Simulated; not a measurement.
# CuF6Cs2, a composed functional: a self-consistent calculation at fixed positions

Program: an electronic-structure code (development build), plane waves with its own PAW datasets. The cell is a known structure type with other elements put in, then strained and with its atoms displaced. It was generated, and needn't be a real material.

## Input

Lengths are in Å, energies in eV and positions fractional. Keys for the starting density, mixing and convergence are left out.

```yaml
crystal:
  lattice:
    - [2.930155, 5.175751, 0.044828]
    - [-2.933091, 5.177446, -0.030021]
    - [0.058926, 0.00673, 4.631864]
  atoms:
    - { symbol: Cu, position: [0.011579, 0.987471, 0.009948] }
    - { symbol: F, position: [0.324145, 0.839206, 0.230887] }
    - { symbol: F, position: [0.834071, 0.299704, 0.254979] }
    - { symbol: F, position: [0.868293, 0.854448, 0.220273] }
    - { symbol: F, position: [0.177732, 0.153516, 0.770258] }
    - { symbol: F, position: [0.145981, 0.692249, 0.773025] }
    - { symbol: F, position: [0.689112, 0.16647, 0.806488] }
    - { symbol: Cs, position: [0.363793, 0.307724, 0.289962] }
    - { symbol: Cs, position: [0.668126, 0.658084, 0.716499] }
kpoints:
  mp_grid: { grid: [2, 2, 3], shift: [0, 0, 0] }
magnetization:
  spin_polarized: false
scf:
  occupations: { method: cold, width: 0.025 }
hamiltonian:
  pseudopotentials: { kind: paw }
  xc:
    exchange: pbe
    correlation: pbe
    exx: { coeff: 0.475, omega: 0.205 }
basis:
  ecutwfc: 420
```

## Result

The hybrid ran on the mesh above. Its free energy and density were then corrected to a 4×4×4 mesh, by adding the change that a PBE run showed between the two meshes.

- Free energy: -22828.7739 eV per cell, -2536.5304 eV per atom (its zero depends on the PAW datasets)
- Valence electrons: 79
- k-points at the start of the run: 8
- Spin: not polarised

Electrons near each atom are the smooth valence density's integral over a sphere (radii in Å: Cu 1.40, F 0.96, Cs 1.40). The spheres may overlap, only waves up to 11 Å⁻¹ are summed, and the values aren't ionic charges.

| Atom | Electrons |
|---|---|
| Cu 1 | 19.66 |
| F 2 | 6.70 |
| F 3 | 6.68 |
| F 4 | 6.73 |
| F 5 | 6.68 |
| F 6 | 6.70 |
| F 7 | 6.70 |
| Cs 8 | 6.75 |
| Cs 9 | 6.73 |

Long-wave Fourier components of the smooth valence density, as its integral over the cell times exp(-iG·r), in electrons:

| h k l | d, Å | Re | Im |
|---|---|---|---|
| 1 1 0 | 5.177 | 22.1 | 0.99 |
| 0 1 0 | 5.102 | 21.4 | 0.24 |
| 1 0 0 | 5.100 | 19.0 | -0.97 |
| 0 0 1 | 4.631 | 19.5 | -1.28 |
| 1 0 1 | 3.469 | 18.8 | -0.99 |
| 0 1 -1 | 3.465 | 16.5 | 3.89 |
| 1 1 1 | 3.456 | 15.9 | -1.03 |
| 1 1 -1 | 3.446 | 18.3 | 5.54 |
| 0 1 1 | 3.394 | 19.2 | -0.96 |
| 1 0 -1 | 3.389 | 13.5 | 0.05 |
| 1 2 0 | 2.975 | 10.2 | 1.89 |
| 2 1 0 | 2.973 | 9.86 | 4.52 |
| 1 -1 0 | 2.931 | 8.77 | -4.69 |
| 2 2 0 | 2.588 | -2.80 | 2.71 |

This state isn't known to be the ground state.
